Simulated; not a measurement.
# Ba2Ge2, r2SCAN: a self-consistent calculation at fixed positions

Program: an electronic-structure code (development build), plane waves with its own PAW datasets. The cell is strained, with displaced atoms. It was generated, and needn't be a real material.

## Input

Lengths are in Å, energies in eV and positions fractional. Keys for the starting density, mixing and convergence are left out.

```yaml
crystal:
  lattice:
    - [5.230748, -0.008735, -0.022254]
    - [2.625688, -6.07331, 0.020606]
    - [0.018918, 0.022847, -4.420074]
  atoms:
    - { symbol: Ba, position: [0.153098, 0.70983, 0.753042] }
    - { symbol: Ba, position: [0.928367, 0.230112, 0.284696] }
    - { symbol: Ge, position: [0.427686, 0.110067, 0.808384] }
    - { symbol: Ge, position: [0.516702, 0.886256, 0.262554] }
kpoints:
  mp_grid: { grid: [4, 3, 4], shift: [0.5, 0.5, 0.5] }
magnetization:
  spin_polarized: false
scf:
  occupations: { method: methfessel_paxton, width: 0.143 }
  lower_state_search: "off"
hamiltonian:
  pseudopotentials: { kind: paw }
  xc: r2scan
basis:
  ecutwfc: 500
```

## Result

- Free energy: -20537.0151 eV per cell, -5134.2538 eV per atom (its zero depends on the PAW datasets)
- Energy extrapolated to zero smearing: -20537.0157 eV per cell
- Valence electrons: 48
- k-points at the start of the run: 24
- Spin: not polarised

Electrons near each atom are the smooth valence density's integral over a sphere (radii in Å: Ba 1.40, Ge 1.40). The spheres may overlap, only waves up to 11 Å⁻¹ are summed, and the values aren't ionic charges.

| Atom | Electrons |
|---|---|
| Ba 1 | 7.36 |
| Ba 2 | 7.42 |
| Ge 3 | 12.92 |
| Ge 4 | 12.94 |

Long-wave Fourier components of the smooth valence density, as its integral over the cell times exp(-iG·r), in electrons:

| h k l | d, Å | Re | Im |
|---|---|---|---|
| 0 1 0 | 6.069 | 18.5 | 0.03 |
| 1 1 0 | 4.809 | -14.0 | -4.59 |
| 1 0 0 | 4.798 | -13.5 | -6.39 |
| 0 0 1 | 4.420 | 2.14 | -0.64 |
| 0 1 -1 | 3.591 | -2.71 | 0.03 |
| 0 1 1 | 3.555 | 7.03 | -4.00 |
| 1 0 1 | 3.270 | 7.06 | -1.77 |
| 1 1 1 | 3.260 | -17.7 | 1.63 |
| 1 1 -1 | 3.248 | 11.0 | 2.60 |
| 1 0 -1 | 3.231 | -13.3 | -2.52 |
| 1 2 0 | 3.205 | -14.7 | -2.53 |
| 1 -1 0 | 3.195 | -15.6 | 0.41 |
| 0 2 0 | 3.034 | -3.57 | -2.52 |
| 2 1 0 | 2.615 | 20.8 | 4.54 |

This state isn't known to be the ground state.
